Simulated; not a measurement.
# Pb6Ho2, PBE: a self-consistent calculation at fixed positions

Program: an electronic-structure code (development build), plane waves with its own PAW datasets. The cell matches entry 1538903 of the Crystallography Open Database, at 0.975 times its volume per atom.

## Input

Lengths are in Å, energies in eV and positions fractional. Keys for the starting density, mixing and convergence are left out.

```yaml
crystal:
  lattice:
    - [4.75911525, 0.0, 0.0]
    - [0.0, 4.75911525, 0.0]
    - [0.0, 0.0, 9.51823049]
  atoms:
    - { symbol: Pb, position: [0.0, 0.5, 0.25] }
    - { symbol: Pb, position: [0.0, 0.5, 0.75] }
    - { symbol: Pb, position: [0.5, 0.0, 0.25] }
    - { symbol: Pb, position: [0.5, 0.0, 0.75] }
    - { symbol: Pb, position: [0.5, 0.5, 0.0] }
    - { symbol: Pb, position: [0.5, 0.5, 0.5] }
    - { symbol: Ho, position: [0.0, 0.0, 0.0], spin: 4.0 }
    - { symbol: Ho, position: [0.0, 0.0, 0.5], spin: -4.0 }
kpoints:
  mp_grid: { grid: [4, 4, 2], shift: [0.5, 0.5, 0.5] }
magnetization:
  spin_polarized: true
scf:
  occupations: { method: cold, width: 0.0765 }
hamiltonian:
  pseudopotentials: { kind: paw }
  xc: pbe
basis:
  ecutwfc: 420
```

## Result

- Free energy: -94079.5513 eV per cell, -11759.9439 eV per atom (its zero depends on the PAW datasets)
- Energy extrapolated to zero smearing: -94079.5459 eV per cell
- Valence electrons: 126
- k-points at the start of the run: 16 (the crystal's symmetry wasn't imposed)
- Spin: collinear
- Total spin moment of the cell: about 0.0 μB

Electrons near each atom are the smooth valence density's integral over a sphere (radii in Å: Pb 1.40, Ho 1.40). The spheres may overlap, only waves up to 11 Å⁻¹ are summed, and the values aren't ionic charges. The spin moments are the program's own, from other spheres that don't overlap.

| Atom | Electrons | Spin moment, μB |
|---|---|---|
| Pb 1 | 12.09 | 0.00 |
| Pb 2 | 12.09 | 0.00 |
| Pb 3 | 12.09 | 0.00 |
| Pb 4 | 12.09 | 0.00 |
| Pb 5 | 12.09 | -0.01 |
| Pb 6 | 12.09 | 0.01 |
| Ho 7 | 18.92 | 3.39 |
| Ho 8 | 18.92 | -3.39 |

Long-wave Fourier components of the smooth valence density, as its integral over the cell times exp(-iG·r), in electrons:

| h k l | d, Å | Re | Im |
|---|---|---|---|
| 0 1 0 | 4.759 | 13.0 | 0.00 |
| 1 0 0 | 4.759 | 13.0 | 0.00 |
| 0 0 2 | 4.759 | 13.0 | 0.00 |
| 1 1 0 | 3.365 | 12.3 | 0.00 |
| 1 -1 0 | 3.365 | 12.3 | 0.00 |
| 0 1 2 | 3.365 | 12.3 | 0.00 |
| 0 1 -2 | 3.365 | 12.3 | 0.00 |
| 1 0 2 | 3.365 | 12.3 | 0.00 |
| 1 0 -2 | 3.365 | 12.3 | 0.00 |
| 1 1 2 | 2.748 | 66.0 | 0.00 |
| 1 1 -2 | 2.748 | 66.0 | 0.00 |
| 1 -1 2 | 2.748 | 66.0 | 0.00 |
| 1 -1 -2 | 2.748 | 66.0 | 0.00 |
| 0 2 0 | 2.380 | 56.2 | 0.00 |

This state isn't known to be the ground state. An open f shell has many self-consistent states, and a run often ends in a higher one.
